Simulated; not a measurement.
# Nd2, PBE: a self-consistent calculation at fixed positions

Program: an electronic-structure code (development build), plane waves with its own PAW datasets. The cell is a known structure type with other elements put in, at an estimated volume. It was generated, and needn't be a real material.

## Input

Lengths are in Å, energies in eV and positions fractional. Keys for the starting density, mixing and convergence are left out.

```yaml
crystal:
  lattice:
    - [1.883915, 3.263034, 0.0]
    - [-1.883915, 3.263034, 0.0]
    - [0.0, 0.0, 5.914903]
  atoms:
    - { symbol: Nd, position: [0.33333, 0.33334, 0.25] }
    - { symbol: Nd, position: [0.66666, 0.66667, 0.75] }
kpoints:
  mp_grid: { grid: [6, 6, 3], shift: [0.0, 0.0, 0.5] }
magnetization:
  spin_polarized: false
scf:
  occupations: { method: fermi_dirac, width: 0.0183 }
  lower_state_search: "off"
hamiltonian:
  pseudopotentials: { kind: paw }
  xc: pbe
basis:
  ecutwfc: 420
```

## Result

- Free energy: -14657.9487 eV per cell, -7328.9743 eV per atom (its zero depends on the PAW datasets)
- Energy extrapolated to zero smearing: -14657.9256 eV per cell
- Valence electrons: 28
- k-points at the start of the run: 14
- Spin: not polarised

Electrons near each atom are the smooth valence density's integral over a sphere (radii in Å: Nd 1.40). The spheres may overlap, only waves up to 11 Å⁻¹ are summed, and the values aren't ionic charges.

| Atom | Electrons |
|---|---|
| Nd 1 | 11.52 |
| Nd 2 | 11.52 |

Long-wave Fourier components of the smooth valence density, as its integral over the cell times exp(-iG·r), in electrons:

| h k l | d, Å | Re | Im |
|---|---|---|---|
| 0 1 0 | 3.263 | -7.18 | 0.00 |
| 1 0 0 | 3.263 | -7.18 | 0.00 |
| 1 1 0 | 3.263 | -7.18 | 0.00 |
| 0 0 2 | 2.958 | -12.7 | 0.00 |
| 0 1 1 | 2.857 | -10.6 | 0.00 |
| 0 1 -1 | 2.857 | 10.6 | 0.00 |
| 1 0 1 | 2.857 | -10.6 | 0.00 |
| 1 0 -1 | 2.857 | 10.6 | 0.00 |
| 1 1 1 | 2.857 | 10.6 | 0.00 |
| 1 1 -1 | 2.857 | -10.6 | 0.00 |
| 0 1 2 | 2.191 | 4.02 | 0.00 |
| 0 1 -2 | 2.191 | 4.02 | 0.00 |
| 1 0 2 | 2.191 | 4.02 | 0.00 |
| 1 0 -2 | 2.191 | 4.02 | 0.00 |

This state isn't known to be the ground state.
